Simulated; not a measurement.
# CsCl, PBEsol: a self-consistent calculation at fixed positions

Program: an electronic-structure code (development build), plane waves with its own PAW datasets. The cell is a known structure type with other elements put in, at an estimated volume. It was generated, and needn't be a real material.

## Input

Lengths are in Å, energies in eV and positions fractional. Keys for the starting density, mixing and convergence are left out.

```yaml
crystal:
  lattice:
    - [3.685939, 0.0, 0.0]
    - [0.0, 3.685939, 0.0]
    - [0.0, 0.0, 3.685939]
  atoms:
    - { symbol: Cs, position: [0.0, 0.0, 0.0] }
    - { symbol: Cl, position: [0.5, 0.5, 0.5] }
kpoints:
  mp_grid: { grid: [5, 5, 5], shift: [0.0, 0.0, 0.0] }
magnetization:
  spin_polarized: false
scf:
  occupations: { method: gaussian, width: 0.2829 }
  lower_state_search: "off"
hamiltonian:
  pseudopotentials: { kind: paw }
  xc: pbesol
basis:
  ecutwfc: 420
```

## Result

- Free energy: -6650.0487 eV per cell, -3325.0244 eV per atom (its zero depends on the PAW datasets)
- Energy extrapolated to zero smearing: -6650.0487 eV per cell
- Valence electrons: 16
- k-points at the start of the run: 10
- Spin: not polarised

Electrons near each atom are the smooth valence density's integral over a sphere (radii in Å: Cs 1.40, Cl 1.28). The spheres may overlap, only waves up to 11 Å⁻¹ are summed, and the values aren't ionic charges.

| Atom | Electrons |
|---|---|
| Cs 1 | 6.77 |
| Cl 2 | 6.29 |

Long-wave Fourier components of the smooth valence density, as its integral over the cell times exp(-iG·r), in electrons:

| h k l | d, Å | Re | Im |
|---|---|---|---|
| 0 0 1 | 3.686 | -0.31 | 0.00 |
| 0 1 0 | 3.686 | -0.31 | 0.00 |
| 1 0 0 | 3.686 | -0.31 | 0.00 |
| 0 1 1 | 2.606 | 4.92 | 0.00 |
| 0 1 -1 | 2.606 | 4.92 | 0.00 |
| 1 0 1 | 2.606 | 4.92 | 0.00 |
| 1 0 -1 | 2.606 | 4.92 | 0.00 |
| 1 1 0 | 2.606 | 4.92 | 0.00 |
| 1 -1 0 | 2.606 | 4.92 | 0.00 |
| 1 1 1 | 2.128 | -0.73 | 0.00 |
| 1 1 -1 | 2.128 | -0.73 | 0.00 |
| 1 -1 1 | 2.128 | -0.73 | 0.00 |
| 1 -1 -1 | 2.128 | -0.73 | 0.00 |
| 0 0 2 | 1.843 | 1.22 | 0.00 |

This state isn't known to be the ground state.
